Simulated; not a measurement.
# Ti6Se6, revPBE: a self-consistent calculation at fixed positions

Program: an electronic-structure code (development build), plane waves with its own PAW datasets. The cell is a slab in vacuum. It was generated, and needn't be a real material.

## Input

Lengths are in Å, energies in eV and positions fractional. Keys for the starting density, mixing and convergence are left out.

```yaml
crystal:
  lattice:
    - [3.660057, 0.0, 0.0]
    - [1.731264, 3.059911, 0.0]
    - [0.0, 0.0, 34.05334265]
  atoms:
    - { symbol: Ti, position: [0.004543, 0.944748, 0.24960839] }
    - { symbol: Ti, position: [0.03958, 0.01226, 0.43400057] }
    - { symbol: Ti, position: [0.176954, 0.930786, 0.61383293] }
    - { symbol: Ti, position: [0.039776, 0.029057, 0.34417419] }
    - { symbol: Ti, position: [0.104127, 0.911725, 0.53065394] }
    - { symbol: Ti, position: [0.085398, 0.877671, 0.70642056] }
    - { symbol: Se, position: [0.347397, 0.31357, 0.29902808] }
    - { symbol: Se, position: [0.427559, 0.239016, 0.48383049] }
    - { symbol: Se, position: [0.425843, 0.289143, 0.66198003] }
    - { symbol: Se, position: [0.69713, 0.668764, 0.38236934] }
    - { symbol: Se, position: [0.671467, 0.687478, 0.56785818] }
    - { symbol: Se, position: [0.813581, 0.568676, 0.75039161] }
kpoints:
  mp_grid: { grid: [6, 6, 1], shift: [0.0, 0.0, 0.0] }
magnetization:
  spin_polarized: false
scf:
  occupations: { method: fermi_dirac, width: 0.1433 }
  lower_state_search: "off"
hamiltonian:
  pseudopotentials: { kind: paw }
  xc: revpbe
efield:
  axis: 3
  dipole_correction: true
basis:
  ecutwfc: 420
```

## Result

- Free energy: -47864.6555 eV per cell, -3988.7213 eV per atom (its zero depends on the PAW datasets)
- Energy extrapolated to zero smearing: -47864.1680 eV per cell
- Valence electrons: 168
- k-points at the start of the run: 20
- Spin: not polarised

Electrons near each atom are the smooth valence density's integral over a sphere (radii in Å: Ti 1.40, Se 1.40). The spheres may overlap, only waves up to 11 Å⁻¹ are summed, and the values aren't ionic charges.

| Atom | Electrons |
|---|---|
| Ti 1 | 10.57 |
| Ti 2 | 10.83 |
| Ti 3 | 11.17 |
| Ti 4 | 11.29 |
| Ti 5 | 11.36 |
| Ti 6 | 11.11 |
| Se 7 | 15.31 |
| Se 8 | 15.29 |
| Se 9 | 15.40 |
| Se 10 | 15.41 |
| Se 11 | 15.66 |
| Se 12 | 15.11 |

Long-wave Fourier components of the smooth valence density, as its integral over the cell times exp(-iG·r), in electrons:

| h k l | d, Å | Re | Im |
|---|---|---|---|
| 0 0 1 | 34.053 | -96.8 | 3.51 |
| 0 0 2 | 17.027 | -14.2 | -0.56 |
| 0 0 3 | 11.351 | 30.3 | -0.62 |
| 0 0 4 | 8.513 | 12.7 | -6.13 |
| 0 0 5 | 6.811 | -16.0 | 10.5 |
| 0 0 6 | 5.676 | -8.69 | -5.12 |
| 0 0 7 | 4.865 | 4.41 | 0.04 |
| 0 0 8 | 4.257 | 10.8 | -1.90 |
| 0 0 9 | 3.784 | -0.09 | -0.72 |
| 0 0 10 | 3.405 | -12.4 | 13.7 |
| 1 0 0 | 3.186 | 6.96 | -7.73 |
| 1 0 1 | 3.172 | -1.90 | 3.51 |
| 1 0 -1 | 3.172 | 9.42 | 10.8 |
| 1 0 2 | 3.131 | -21.8 | 6.61 |

This state isn't known to be the ground state.
